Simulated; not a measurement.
# Pr4O4Te2, PBE: a self-consistent calculation at fixed positions

Program: an electronic-structure code (development build), plane waves with its own PAW datasets. The cell is strained, with displaced atoms. It was generated, and needn't be a real material.

## Input

Lengths are in Å, energies in eV and positions fractional. Keys for the starting density, mixing and convergence are left out.

```yaml
crystal:
  lattice:
    - [-0.216405, 8.027744, 0.039198]
    - [3.982384, -0.108202, -0.101812]
    - [2.09846, 1.92177, -6.463294]
  atoms:
    - { symbol: Pr, position: [0.164359, 0.357159, 0.312236] }
    - { symbol: Pr, position: [0.701368, 0.366066, 0.286773] }
    - { symbol: Pr, position: [0.329066, 0.746763, 0.652388] }
    - { symbol: Pr, position: [0.802446, 0.675033, 0.686029] }
    - { symbol: O, position: [0.106219, 0.691207, 0.535759] }
    - { symbol: O, position: [0.607884, 0.738584, 0.522303] }
    - { symbol: O, position: [0.37477, 0.282296, 0.483303] }
    - { symbol: O, position: [0.858505, 0.232356, 0.495892] }
    - { symbol: Te, position: [0.998082, 0.988961, 0.017082] }
    - { symbol: Te, position: [0.507369, 0.925836, 0.996988] }
kpoints:
  mp_grid: { grid: [3, 5, 3], shift: [0.0, 0.0, 0.0] }
magnetization:
  spin_polarized: false
scf:
  occupations: { method: fermi_dirac }
  lower_state_search: "off"
hamiltonian:
  pseudopotentials: { kind: paw }
  xc: pbe
basis:
  ecutwfc: 420
```

## Result

- Free energy: -43983.0023 eV per cell, -4398.3002 eV per atom (its zero depends on the PAW datasets)
- Energy extrapolated to zero smearing: -43982.1336 eV per cell
- Valence electrons: 108
- k-points at the start of the run: 23
- Spin: not polarised

Electrons near each atom are the smooth valence density's integral over a sphere (radii in Å: Pr 1.40, O 0.95, Te 1.40). The spheres may overlap, only waves up to 11 Å⁻¹ are summed, and the values aren't ionic charges.

| Atom | Electrons |
|---|---|
| Pr 1 | 10.48 |
| Pr 2 | 10.53 |
| Pr 3 | 10.75 |
| Pr 4 | 10.62 |
| O 5 | 5.69 |
| O 6 | 5.73 |
| O 7 | 5.74 |
| O 8 | 5.76 |
| Te 9 | 14.23 |
| Te 10 | 14.22 |

Long-wave Fourier components of the smooth valence density, as its integral over the cell times exp(-iG·r), in electrons:

| h k l | d, Å | Re | Im |
|---|---|---|---|
| 1 0 0 | 7.670 | 0.25 | 3.11 |
| 0 0 1 | 6.416 | -11.0 | -1.58 |
| 1 0 1 | 5.828 | 0.41 | -1.02 |
| 1 0 -1 | 4.338 | 0.68 | 5.52 |
| 0 1 1 | 3.852 | 2.81 | 7.43 |
| 2 0 0 | 3.835 | 4.25 | -0.67 |
| 2 0 1 | 3.819 | 11.8 | -3.07 |
| 0 1 0 | 3.744 | 5.61 | 8.34 |
| 1 -1 0 | 3.579 | -1.18 | 5.59 |
| 1 1 1 | 3.474 | 2.66 | -5.33 |
| 1 -1 -1 | 3.410 | 1.26 | 2.96 |
| 1 0 2 | 3.325 | -1.46 | -3.60 |
| 0 0 2 | 3.208 | 21.6 | -7.12 |
| 1 1 0 | 3.184 | -0.24 | -6.61 |

This state isn't known to be the ground state.
